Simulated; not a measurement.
# K2, PBE: a self-consistent calculation at fixed positions

Program: an electronic-structure code (development build), plane waves with its own PAW datasets. The system is an isolated atom, molecule or cluster in a periodic box.

## Input

Lengths are in Å, energies in eV and positions fractional. Keys for the starting density, mixing and convergence are left out.

```yaml
crystal:
  lattice:
    - [12.27653, 0.0, 0.0]
    - [0.0, 14.567352, 0.0]
    - [0.0, 0.0, 13.430593]
  atoms:
    - { symbol: K, position: [0.402284, 0.501846, 0.465957] }
    - { symbol: K, position: [0.26039, 0.307301, 0.608798] }
kpoints:
  mp_grid: { grid: [1, 1, 1], shift: [0.0, 0.0, 0.0] }
magnetization:
  spin_polarized: false
scf:
  occupations: { method: fermi_dirac }
  lower_state_search: "off"
hamiltonian:
  pseudopotentials: { kind: paw }
  xc: pbe
basis:
  ecutwfc: 420
```

## Result

- Free energy: -3074.4237 eV per cell, -1537.2119 eV per atom (its zero depends on the PAW datasets)
- Energy extrapolated to zero smearing: -3074.4165 eV per cell
- Valence electrons: 18
- k-points at the start of the run: 1
- Spin: not polarised

Electrons near each atom are the smooth valence density's integral over a sphere (radii in Å: K 1.40). The spheres may overlap, only waves up to 11 Å⁻¹ are summed, and the values aren't ionic charges.

| Atom | Electrons |
|---|---|
| K 1 | 7.80 |
| K 2 | 7.80 |

Long-wave Fourier components of the smooth valence density, as its integral over the cell times exp(-iG·r), in electrons:

| h k l | d, Å | Re | Im |
|---|---|---|---|
| 0 1 0 | 14.567 | -11.8 | -8.05 |
| 0 0 1 | 13.431 | -15.1 | 3.61 |
| 1 0 0 | 12.277 | -7.53 | -13.4 |
| 0 1 1 | 9.874 | 15.2 | 5.82 |
| 0 1 -1 | 9.874 | 5.62 | 6.20 |
| 1 1 0 | 9.387 | -0.74 | 8.29 |
| 1 -1 0 | 9.387 | 14.5 | 7.18 |
| 1 0 1 | 9.061 | 11.1 | 12.0 |
| 1 0 -1 | 9.061 | 2.83 | 9.99 |
| 1 1 1 | 7.694 | -1.90 | -12.9 |
| 1 1 -1 | 7.694 | 0.45 | -1.35 |
| 1 -1 1 | 7.694 | -12.6 | -2.89 |
| 1 -1 -1 | 7.694 | -11.6 | -9.70 |
| 0 2 0 | 7.284 | 2.02 | 5.18 |

This state isn't known to be the ground state.
